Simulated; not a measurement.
# Zn2Pr2, PBE: a self-consistent calculation at fixed positions

Program: an electronic-structure code (development build), plane waves with its own PAW datasets. The cell matches entry 9008828 of the Crystallography Open Database, at 1.022 times its volume per atom.

## Input

Lengths are in Å, energies in eV and positions fractional. Keys for the starting density, mixing and convergence are left out.

```yaml
crystal:
  lattice:
    - [3.69627618, 3.69627618, 0.0]
    - [0.0, 3.69627618, 3.69627618]
    - [3.69627618, 0.0, 3.69627618]
  atoms:
    - { symbol: Zn, position: [0.0, 0.0, 0.0] }
    - { symbol: Zn, position: [0.5, 0.5, 0.5] }
    - { symbol: Pr, position: [0.25, 0.25, 0.25] }
    - { symbol: Pr, position: [0.75, 0.75, 0.75] }
kpoints:
  mp_grid: { grid: [4, 4, 4], shift: [0.0, 0.0, 0.0] }
magnetization:
  spin_polarized: true
scf:
  occupations: { method: fermi_dirac }
hamiltonian:
  pseudopotentials: { kind: paw }
  xc: pbe
basis:
  ecutwfc: 420
```

## Result

- Free energy: -20508.4042 eV per cell, -5127.1010 eV per atom (its zero depends on the PAW datasets)
- Energy extrapolated to zero smearing: -20508.1842 eV per cell
- Valence electrons: 50
- k-points at the start of the run: 36 (the crystal's symmetry wasn't imposed)
- Spin: collinear
- Total spin moment of the cell: about 5.4 μB

Electrons near each atom are the smooth valence density's integral over a sphere (radii in Å: Zn 1.40, Pr 1.40). The spheres may overlap, only waves up to 11 Å⁻¹ are summed, and the values aren't ionic charges. The spin moments are the program's own, from other spheres that don't overlap.

| Atom | Electrons | Spin moment, μB |
|---|---|---|
| Zn 1 | 11.20 | 0.07 |
| Zn 2 | 11.20 | 0.07 |
| Pr 3 | 10.43 | 2.34 |
| Pr 4 | 10.43 | 2.34 |

Long-wave Fourier components of the smooth valence density, as its integral over the cell times exp(-iG·r), in electrons:

| h k l | d, Å | Re | Im |
|---|---|---|---|
| 1 0 1 | 3.696 | 4.32 | 0.00 |
| 1 1 0 | 3.696 | 4.32 | 0.00 |
| 0 1 1 | 3.696 | 4.32 | 0.00 |
| 0 1 -1 | 2.614 | 24.5 | 0.00 |
| 1 2 1 | 2.614 | 24.5 | 0.00 |
| 1 -1 0 | 2.614 | 24.5 | 0.00 |
| 1 0 -1 | 2.614 | 24.5 | 0.00 |
| 1 1 2 | 2.614 | 24.5 | 0.00 |
| 2 1 1 | 2.614 | 24.5 | 0.00 |
| 0 2 0 | 2.134 | 7.22 | 0.00 |
| 0 0 2 | 2.134 | 7.24 | 0.00 |
| 2 0 0 | 2.134 | 7.24 | 0.00 |
| 2 2 2 | 2.134 | 7.24 | 0.00 |
| 2 0 2 | 1.848 | 15.7 | 0.00 |

This state isn't known to be the ground state. An open f shell has many self-consistent states, and a run often ends in a higher one.
